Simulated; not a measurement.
# Au2N2La2, a composed functional: a self-consistent calculation at fixed positions

Program: an electronic-structure code (development build), plane waves with its own PAW datasets. The cell is a known structure type with other elements put in, at an estimated volume. It was generated, and needn't be a real material.

## Input

Lengths are in Å, energies in eV and positions fractional. Keys for the starting density, mixing and convergence are left out.

```yaml
crystal:
  lattice:
    - [3.716513, 0.0, 0.0]
    - [0.0, 3.716513, 0.0]
    - [0.0, 0.0, 8.574991]
  atoms:
    - { symbol: Au, position: [0.0, 0.5, 0.669] }
    - { symbol: Au, position: [0.5, 0.0, 0.331] }
    - { symbol: "N", position: [0.0, 0.0, 0.0] }
    - { symbol: "N", position: [0.5, 0.5, 0.0] }
    - { symbol: La, position: [0.0, 0.5, 0.121] }
    - { symbol: La, position: [0.5, 0.0, 0.879] }
kpoints:
  mp_grid: { grid: [5, 5, 2], shift: [0.0, 0.0, 0.0] }
magnetization:
  spin_polarized: false
scf:
  occupations: { method: fermi_dirac }
  lower_state_search: "off"
hamiltonian:
  pseudopotentials: { kind: paw }
  xc: { exchange: b88, correlation: pbe }
basis:
  ecutwfc: 420
```

## Result

- Free energy: -39698.6916 eV per cell, -6616.4486 eV per atom (its zero depends on the PAW datasets)
- Energy extrapolated to zero smearing: -39698.6344 eV per cell
- Valence electrons: 70
- k-points at the start of the run: 12
- Spin: not polarised

Electrons near each atom are the smooth valence density's integral over a sphere (radii in Å: Au 1.40, N 1.02, La 1.40). The spheres may overlap, only waves up to 11 Å⁻¹ are summed, and the values aren't ionic charges.

| Atom | Electrons |
|---|---|
| Au 1 | 17.72 |
| Au 2 | 17.72 |
| N 3 | 5.17 |
| N 4 | 5.17 |
| La 5 | 9.02 |
| La 6 | 9.02 |

Long-wave Fourier components of the smooth valence density, as its integral over the cell times exp(-iG·r), in electrons:

| h k l | d, Å | Re | Im |
|---|---|---|---|
| 0 0 1 | 8.575 | 6.15 | 0.00 |
| 0 0 2 | 4.287 | -6.45 | 0.00 |
| 0 1 1 | 3.410 | 0.00 | -15.8 |
| 0 1 -1 | 3.410 | 0.00 | 15.8 |
| 1 0 1 | 3.410 | 0.00 | 15.8 |
| 1 0 -1 | 3.410 | 0.00 | -15.8 |
| 0 0 3 | 2.858 | 24.1 | 0.00 |
| 0 1 2 | 2.808 | 0.00 | 26.1 |
| 0 1 -2 | 2.808 | 0.00 | -26.1 |
| 1 0 2 | 2.808 | 0.00 | -26.1 |
| 1 0 -2 | 2.808 | 0.00 | 26.1 |
| 1 1 0 | 2.628 | -20.8 | 0.00 |
| 1 -1 0 | 2.628 | -20.8 | 0.00 |
| 1 1 1 | 2.513 | 11.3 | 0.00 |

This state isn't known to be the ground state.
